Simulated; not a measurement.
# O4Br4Bi4, r2SCAN: a self-consistent calculation at fixed positions

Program: an electronic-structure code (development build), plane waves with its own PAW datasets. The cell is a slab in vacuum. It was generated, and needn't be a real material.

## Input

Lengths are in Å, energies in eV and positions fractional. Keys for the starting density, mixing and convergence are left out.

```yaml
crystal:
  lattice:
    - [3.98049, 0.0, 0.0]
    - [0.047227, -3.929213, 0.0]
    - [0.0, 0.0, 30.78737388]
  atoms:
    - { symbol: O, position: [0.023951, 0.98975, 0.36857982] }
    - { symbol: O, position: [0.09821, 0.992266, 0.63331554] }
    - { symbol: O, position: [0.536204, 0.505259, 0.3664177] }
    - { symbol: O, position: [0.6131, 0.484474, 0.63403896] }
    - { symbol: Br, position: [0.508041, 0.006664, 0.27608721] }
    - { symbol: Br, position: [0.568332, 0.995647, 0.54093687] }
    - { symbol: Br, position: [0.056242, 0.498884, 0.46011842] }
    - { symbol: Br, position: [0.114331, 0.489363, 0.7239128] }
    - { symbol: Bi, position: [0.542906, 0.003372, 0.40859568] }
    - { symbol: Bi, position: [0.611193, 0.975594, 0.674346] }
    - { symbol: Bi, position: [0.020063, 0.501391, 0.32744988] }
    - { symbol: Bi, position: [0.087403, 0.485945, 0.59248221] }
kpoints:
  mp_grid: { grid: [5, 5, 1], shift: [0.0, 0.0, 0.0] }
magnetization:
  spin_polarized: false
scf:
  occupations: { method: methfessel_paxton, width: 0.0104 }
  lower_state_search: "off"
hamiltonian:
  pseudopotentials: { kind: paw }
  xc: r2scan
efield:
  axis: 3
  dipole_correction: true
basis:
  ecutwfc: 500
```

## Result

- Free energy: -63094.2478 eV per cell, -5257.8540 eV per atom (its zero depends on the PAW datasets)
- Energy extrapolated to zero smearing: -63094.2478 eV per cell
- Valence electrons: 112
- k-points at the start of the run: 13
- Spin: not polarised

Electrons near each atom are the smooth valence density's integral over a sphere (radii in Å: O 0.95, Br 1.40, Bi 1.40). The spheres may overlap, only waves up to 11 Å⁻¹ are summed, and the values aren't ionic charges.

| Atom | Electrons |
|---|---|
| O 1 | 5.68 |
| O 2 | 5.67 |
| O 3 | 5.68 |
| O 4 | 5.68 |
| Br 5 | 6.09 |
| Br 6 | 6.09 |
| Br 7 | 6.09 |
| Br 8 | 6.10 |
| Bi 9 | 12.55 |
| Bi 10 | 12.56 |
| Bi 11 | 12.56 |
| Bi 12 | 12.55 |

Long-wave Fourier components of the smooth valence density, as the integral over the cell of the density times exp(-iG·r), in electrons:

| h k l | d, Å | Re | Im |
|---|---|---|---|
| 0 0 1 | 30.787 | -70.4 | 0.26 |
| 0 0 2 | 15.394 | -8.28 | 0.04 |
| 0 0 3 | 10.262 | 47.7 | -0.62 |
| 0 0 4 | 7.697 | -33.2 | 0.69 |
| 0 0 5 | 6.157 | 7.02 | -0.11 |
| 0 0 6 | 5.131 | 1.79 | -0.45 |
| 0 0 7 | 4.398 | -0.40 | 0.32 |
| 1 0 0 | 3.980 | 0.57 | 1.01 |
| 1 0 1 | 3.947 | -0.74 | -0.53 |
| 1 0 -1 | 3.947 | -0.12 | -0.58 |
| 0 1 0 | 3.929 | -0.06 | 0.38 |
| 0 1 1 | 3.898 | -0.26 | 0.43 |
| 0 1 -1 | 3.898 | 0.28 | -0.44 |
| 1 0 2 | 3.853 | -0.74 | -2.32 |

This state isn't known to be the ground state.
